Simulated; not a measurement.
# In2Re4Pr4, r2SCAN: a self-consistent calculation at fixed positions

Program: an electronic-structure code (development build), plane waves with its own PAW datasets. The cell is a known structure type with other elements put in, at an estimated volume. It was generated, and needn't be a real material.

## Input

Lengths are in Å, energies in eV and positions fractional. Keys for the starting density, mixing and convergence are left out.

```yaml
crystal:
  lattice:
    - [7.43968, 0.0, 0.0]
    - [0.0, 7.43968, 0.0]
    - [0.0, 0.0, 4.29362]
  atoms:
    - { symbol: In, position: [0.0, 0.0, 0.0] }
    - { symbol: In, position: [0.5, 0.5, 0.0] }
    - { symbol: Re, position: [0.38147, 0.88147, 0.0] }
    - { symbol: Re, position: [0.11853, 0.38147, 0.0] }
    - { symbol: Re, position: [0.61853, 0.11853, 0.0] }
    - { symbol: Re, position: [0.88147, 0.61853, 0.0] }
    - { symbol: Pr, position: [0.17917, 0.67917, 0.5] }
    - { symbol: Pr, position: [0.32083, 0.17917, 0.5] }
    - { symbol: Pr, position: [0.82083, 0.32083, 0.5] }
    - { symbol: Pr, position: [0.67917, 0.82083, 0.5] }
kpoints:
  mp_grid: { grid: [3, 3, 4], shift: [0.0, 0.0, 0.5] }
magnetization:
  spin_polarized: false
scf:
  occupations: { method: fermi_dirac }
hamiltonian:
  pseudopotentials: { kind: paw }
  xc: r2scan
basis:
  ecutwfc: 500
```

## Result

- Free energy: -82535.8917 eV per cell, -8253.5892 eV per atom (its zero depends on the PAW datasets)
- Energy extrapolated to zero smearing: -82535.2727 eV per cell
- Valence electrons: 138
- k-points at the start of the run: 18 (the crystal's symmetry wasn't imposed)
- Spin: not polarised

Electrons near each atom are the smooth valence density's integral over a sphere (radii in Å: In 1.40, Re 1.40, Pr 1.40). The spheres may overlap, only waves up to 11 Å⁻¹ are summed, and the values aren't ionic charges.

| Atom | Electrons |
|---|---|
| In 1 | 11.56 |
| In 2 | 11.56 |
| Re 3 | 13.66 |
| Re 4 | 13.66 |
| Re 5 | 13.66 |
| Re 6 | 13.66 |
| Pr 7 | 10.47 |
| Pr 8 | 10.47 |
| Pr 9 | 10.47 |
| Pr 10 | 10.47 |

Long-wave Fourier components of the smooth valence density, as its integral over the cell times exp(-iG·r), in electrons:

| h k l | d, Å | Re | Im |
|---|---|---|---|
| 1 1 0 | 5.261 | -12.3 | 0.00 |
| 1 -1 0 | 5.261 | -12.3 | 0.00 |
| 0 0 1 | 4.294 | 30.7 | 0.00 |
| 0 2 0 | 3.720 | 2.94 | 0.00 |
| 2 0 0 | 3.720 | 2.94 | 0.00 |
| 1 2 0 | 3.327 | 6.87 | 0.00 |
| 1 -2 0 | 3.327 | -6.87 | 0.00 |
| 2 1 0 | 3.327 | -6.87 | 0.00 |
| 2 -1 0 | 3.327 | 6.87 | 0.00 |
| 1 1 1 | 3.326 | 1.51 | 0.00 |
| 1 1 -1 | 3.326 | 1.51 | 0.00 |
| 1 -1 1 | 3.326 | 1.51 | 0.00 |
| 1 -1 -1 | 3.326 | 1.51 | 0.00 |
| 0 2 1 | 2.812 | 29.5 | 0.00 |

This state isn't known to be the ground state.
